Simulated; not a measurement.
# O2Na2H2, a composed functional: a self-consistent calculation at fixed positions

Program: an electronic-structure code (development build), plane waves with its own PAW datasets. The cell is strained, with displaced atoms. It was generated, and needn't be a real material.

## Input

Lengths are in Å, energies in eV and positions fractional. Keys for the starting density, mixing and convergence are left out.

```yaml
crystal:
  lattice:
    - [3.431027, 0.003253, 0.000158]
    - [0.003247, 3.414124, -0.003634]
    - [1.374622, -0.004748, 5.680511]
  atoms:
    - { symbol: O, position: [0.938989, 0.267457, 0.228027] }
    - { symbol: O, position: [0.047528, 0.751498, 0.778705] }
    - { symbol: Na, position: [0.472655, 0.243733, 0.844244] }
    - { symbol: Na, position: [0.502763, 0.762746, 0.167457] }
    - { symbol: H, position: [0.667708, 0.264805, 0.380857] }
    - { symbol: H, position: [0.351299, 0.780708, 0.608627] }
kpoints:
  mp_grid: { grid: [5, 5, 3], shift: [0.0, 0.0, 0.5] }
magnetization:
  spin_polarized: false
scf:
  occupations: { method: fermi_dirac }
  lower_state_search: "off"
hamiltonian:
  pseudopotentials: { kind: paw }
  xc: { exchange: r2scan, correlation: pbesol }
basis:
  ecutwfc: 500
```

## Result

- Free energy: -4153.3608 eV per cell, -692.2268 eV per atom (its zero depends on the PAW datasets)
- Energy extrapolated to zero smearing: -4153.3608 eV per cell
- Valence electrons: 32
- k-points at the start of the run: 38
- Spin: not polarised

Electrons near each atom are the smooth valence density's integral over a sphere (radii in Å: O 0.95, Na 1.40, H 0.66). The spheres may overlap, only waves up to 11 Å⁻¹ are summed, and the values aren't ionic charges.

| Atom | Electrons |
|---|---|
| O 1 | 5.69 |
| O 2 | 5.59 |
| Na 3 | 8.36 |
| Na 4 | 8.36 |
| H 5 | 0.76 |
| H 6 | 0.62 |

Long-wave Fourier components of the smooth valence density, as its integral over the cell times exp(-iG·r), in electrons:

| h k l | d, Å | Re | Im |
|---|---|---|---|
| 0 0 1 | 5.680 | 9.04 | -0.39 |
| 0 1 0 | 3.414 | 0.40 | -0.02 |
| 1 0 0 | 3.335 | -4.97 | -0.64 |
| 1 0 1 | 3.226 | -0.42 | -0.20 |
| 0 1 -1 | 2.929 | -1.41 | -0.64 |
| 0 1 1 | 2.924 | 2.06 | 0.12 |
| 0 0 2 | 2.840 | -14.1 | 0.77 |
| 1 0 -1 | 2.619 | -9.29 | -0.92 |
| 1 0 2 | 2.468 | -0.26 | 0.00 |
| 1 1 0 | 2.388 | 1.00 | -0.30 |
| 1 -1 0 | 2.383 | -3.15 | -0.27 |
| 1 1 1 | 2.346 | -17.5 | 0.05 |
| 1 -1 1 | 2.344 | 16.6 | 1.17 |
| 0 1 -2 | 2.186 | -8.79 | -0.44 |

This state isn't known to be the ground state.
